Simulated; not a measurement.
# Zn2Al4Se8, PBE: a self-consistent calculation at fixed positions

Program: an electronic-structure code (development build), plane waves with its own PAW datasets. The cell is a slab in vacuum. It was generated, and needn't be a real material.

## Input

Lengths are in Å, energies in eV and positions fractional. Keys for the starting density, mixing and convergence are left out.

```yaml
crystal:
  lattice:
    - [6.674177, 0.0, 0.0]
    - [2.031381, 5.186376, 0.0]
    - [0.0, 0.0, 18.41357]
  atoms:
    - { symbol: Zn, position: [0.260079, 0.859809, 0.146896] }
    - { symbol: Zn, position: [0.59292, 0.70653, 0.419032] }
    - { symbol: Al, position: [0.824212, 0.587043, 0.218378] }
    - { symbol: Al, position: [0.21341, 0.375192, 0.492867] }
    - { symbol: Se, position: [0.114129, 0.186602, 0.240917] }
    - { symbol: Se, position: [0.720528, 0.377941, 0.002751] }
    - { symbol: Se, position: [0.508708, 0.49931, 0.173273] }
    - { symbol: Se, position: [0.972404, 0.230731, 0.442774] }
    - { symbol: Se, position: [0.94367, 0.693448, 0.119934] }
    - { symbol: Se, position: [0.289739, 0.602515, 0.386244] }
    - { symbol: Se, position: [0.327688, 0.096147, 0.056747] }
    - { symbol: Se, position: [0.699448, 0.920234, 0.320836] }
    - { symbol: Al, position: [0.994368, 0.53387, 0.008075] }
    - { symbol: Al, position: [0.44604, 0.257606, 0.263723] }
kpoints:
  mp_grid: { grid: [3, 4, 1], shift: [0.5, 0.0, 0.0] }
magnetization:
  spin_polarized: false
scf:
  occupations: { method: fermi_dirac }
  lower_state_search: "off"
hamiltonian:
  pseudopotentials: { kind: paw }
  xc: pbe
basis:
  ecutwfc: 420
```

## Result

- Free energy: -52541.4945 eV per cell, -3752.9639 eV per atom (its zero depends on the PAW datasets)
- Energy extrapolated to zero smearing: -52541.3594 eV per cell
- Valence electrons: 164
- k-points at the start of the run: 7
- Spin: not polarised

Electrons near each atom are the smooth valence density's integral over a sphere (radii in Å: Zn 1.40, Al 1.40, Se 1.40). The spheres may overlap, only waves up to 11 Å⁻¹ are summed, and the values aren't ionic charges.

| Atom | Electrons |
|---|---|
| Zn 1 | 11.70 |
| Zn 2 | 11.06 |
| Al 3 | 2.38 |
| Al 4 | 1.98 |
| Se 5 | 15.15 |
| Se 6 | 14.83 |
| Se 7 | 15.33 |
| Se 8 | 14.94 |
| Se 9 | 15.34 |
| Se 10 | 14.97 |
| Se 11 | 14.91 |
| Se 12 | 15.15 |
| Al 13 | 2.10 |
| Al 14 | 2.27 |

Long-wave Fourier components of the smooth valence density, as its integral over the cell times exp(-iG·r), in electrons:

| h k l | d, Å | Re | Im |
|---|---|---|---|
| 0 0 1 | 18.414 | 14.0 | -97.7 |
| 0 0 2 | 9.207 | 11.1 | -4.79 |
| 1 0 0 | 6.215 | -1.42 | -5.55 |
| 0 0 3 | 6.138 | -0.62 | -42.0 |
| 1 0 1 | 5.888 | -15.2 | 0.77 |
| 1 0 -1 | 5.888 | 5.38 | -3.23 |
| 0 1 0 | 5.186 | -9.38 | -0.11 |
| 1 0 2 | 5.151 | -13.8 | 4.88 |
| 1 0 -2 | 5.151 | 17.4 | 12.3 |
| 0 1 1 | 4.992 | 8.61 | -6.88 |
| 0 1 -1 | 4.992 | -11.6 | -6.33 |
| 1 1 0 | 4.973 | 4.09 | -28.1 |
| 1 1 1 | 4.801 | -10.4 | -1.88 |
| 1 1 -1 | 4.801 | 7.54 | -2.59 |

This state isn't known to be the ground state.
